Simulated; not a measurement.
# DyIn3, PBE +U: a self-consistent calculation at fixed positions

Program: an electronic-structure code (development build), plane waves with its own PAW datasets. The cell is a known structure type with other elements put in, at an estimated volume. It was generated, and needn't be a real material.

## Input

Lengths are in Å, energies in eV and positions fractional. Keys for the starting density, mixing and convergence are left out.

```yaml
crystal:
  lattice:
    - [4.698228, 0.0, 0.0]
    - [0.0, 4.698228, 0.0]
    - [0.0, 0.0, 4.698228]
  symmetry: { detect: false, time_reversal: true }
  atoms:
    - { symbol: Dy, position: [0.0, 0.0, 0.0] }
    - { symbol: In, position: [0.0, 0.5, 0.5] }
    - { symbol: In, position: [0.5, 0.0, 0.5] }
    - { symbol: In, position: [0.5, 0.5, 0.0] }
kpoints:
  mp_grid: { grid: [4, 4, 4], shift: [0.5, 0.5, 0.5] }
magnetization:
  spin_polarized: false
scf:
  occupations: { method: fermi_dirac }
hamiltonian:
  pseudopotentials: { kind: paw }
  xc: pbe
  hubbard: { projectors: atomic, sites: [{ species: Dy, l: f, u_eff: 2.96 }] }
basis:
  ecutwfc: 420
```

## Result

- Free energy: -27395.4518 eV per cell, -6848.8629 eV per atom (its zero depends on the PAW datasets)
- Energy extrapolated to zero smearing: -27395.3963 eV per cell
- Valence electrons: 59
- k-points at the start of the run: 32
- Spin: not polarised

Electrons near each atom are the smooth valence density's integral over a sphere (radii in Å: Dy 1.40, In 1.40). The spheres may overlap, only waves up to 11 Å⁻¹ are summed, and the values aren't ionic charges.

| Atom | Electrons |
|---|---|
| Dy 1 | 17.93 |
| In 2 | 11.42 |
| In 3 | 11.43 |
| In 4 | 11.43 |

Eigenvalues of the Hubbard occupation matrices (for one spin):

- Dy 1 4f: 0.00 0.00 0.97 0.97 0.97 0.99 0.99

Long-wave Fourier components of the smooth valence density, as its integral over the cell times exp(-iG·r), in electrons:

| h k l | d, Å | Re | Im |
|---|---|---|---|
| 0 0 1 | 4.698 | 6.01 | 0.00 |
| 0 1 0 | 4.698 | 6.01 | 0.00 |
| 1 0 0 | 4.698 | 6.02 | 0.00 |
| 0 1 1 | 3.322 | 5.31 | 0.00 |
| 0 1 -1 | 3.322 | 5.31 | 0.00 |
| 1 0 1 | 3.322 | 5.31 | 0.00 |
| 1 0 -1 | 3.322 | 5.31 | 0.00 |
| 1 1 0 | 3.322 | 5.31 | 0.00 |
| 1 -1 0 | 3.322 | 5.31 | 0.00 |
| 1 1 1 | 2.712 | 32.3 | 0.00 |
| 1 1 -1 | 2.712 | 32.3 | 0.00 |
| 1 -1 1 | 2.712 | 32.3 | 0.00 |
| 1 -1 -1 | 2.712 | 32.3 | 0.00 |
| 0 0 2 | 2.349 | 27.9 | 0.00 |

This state isn't known to be the ground state.
